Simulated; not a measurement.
# CoAl8Fe4, LDA: a self-consistent calculation at fixed positions

Program: an electronic-structure code (development build), plane waves with its own PAW datasets. The cell is a slab in vacuum. It was generated, and needn't be a real material.

## Input

Lengths are in Å, energies in eV and positions fractional. Keys for the starting density, mixing and convergence are left out.

```yaml
crystal:
  lattice:
    - [4.842338, 0.0, 0.0]
    - [-2.462077, -5.904349, 0.0]
    - [0.0, 0.0, 22.07363002]
  atoms:
    - { symbol: Co, position: [0.201264, 0.016711, 0.47700371] }
    - { symbol: Al, position: [0.587738, 0.781569, 0.41729702] }
    - { symbol: Al, position: [0.576535, 0.739385, 0.53183454] }
    - { symbol: Al, position: [0.804016, 0.200005, 0.53157304] }
    - { symbol: Al, position: [0.796874, 0.21999, 0.42246075] }
    - { symbol: Al, position: [0.380817, 0.358731, 0.56621212] }
    - { symbol: Al, position: [0.37327, 0.325271, 0.38507486] }
    - { symbol: Al, position: [0.077964, 0.670461, 0.38565273] }
    - { symbol: Al, position: [0.04708, 0.675727, 0.56800414] }
    - { symbol: Fe, position: [0.695403, 0.518877, 0.47725738] }
    - { symbol: Fe, position: [0.952448, 0.025922, 0.61492514] }
    - { symbol: Fe, position: [0.194426, 0.497295, 0.46830369] }
    - { symbol: Fe, position: [0.436395, 0.993357, 0.61424467] }
kpoints:
  mp_grid: { grid: [4, 3, 1], shift: [0.0, 0.0, 0.0] }
magnetization:
  spin_polarized: false
scf:
  occupations: { method: fermi_dirac }
  lower_state_search: "off"
hamiltonian:
  pseudopotentials: { kind: paw }
  xc: lda
efield:
  axis: 3
  dipole_correction: true
  amplitude: -0.252
basis:
  ecutwfc: 420
```

## Result

- Free energy: -26837.3964 eV per cell, -2064.4151 eV per atom (its zero depends on the PAW datasets)
- Energy extrapolated to zero smearing: -26837.0670 eV per cell
- Valence electrons: 105
- k-points at the start of the run: 7
- Spin: not polarised

Electrons near each atom are the smooth valence density's integral over a sphere (radii in Å: Co 1.39, Al 1.40, Fe 1.40). The spheres may overlap, only waves up to 11 Å⁻¹ are summed, and the values aren't ionic charges.

| Atom | Electrons |
|---|---|
| Co 1 | 16.27 |
| Al 2 | 2.45 |
| Al 3 | 2.86 |
| Al 4 | 2.45 |
| Al 5 | 2.45 |
| Al 6 | 2.30 |
| Al 7 | 2.08 |
| Al 8 | 2.14 |
| Al 9 | 2.22 |
| Fe 10 | 16.41 |
| Fe 11 | 15.58 |
| Fe 12 | 16.43 |
| Fe 13 | 15.61 |

Long-wave Fourier components of the smooth valence density, as its integral over the cell times exp(-iG·r), in electrons:

| h k l | d, Å | Re | Im |
|---|---|---|---|
| 0 0 1 | 22.074 | -92.4 | 10.1 |
| 0 0 2 | 11.037 | 61.2 | -12.0 |
| 0 0 3 | 7.358 | -27.1 | 2.05 |
| 0 1 0 | 5.904 | 12.6 | -1.59 |
| 0 1 1 | 5.704 | -5.23 | 22.8 |
| 0 1 -1 | 5.704 | -7.25 | -20.4 |
| 0 0 4 | 5.518 | 4.61 | 17.1 |
| 0 1 2 | 5.206 | -10.6 | -33.1 |
| 0 1 -2 | 5.206 | -7.72 | 32.6 |
| 0 1 3 | 4.605 | 26.0 | 28.6 |
| 0 1 -3 | 4.605 | 24.0 | -30.1 |
| 1 -1 0 | 4.491 | 6.37 | -9.73 |
| 1 0 0 | 4.469 | 3.85 | -14.2 |
| 0 0 5 | 4.415 | 0.35 | -37.7 |

This state isn't known to be the ground state.
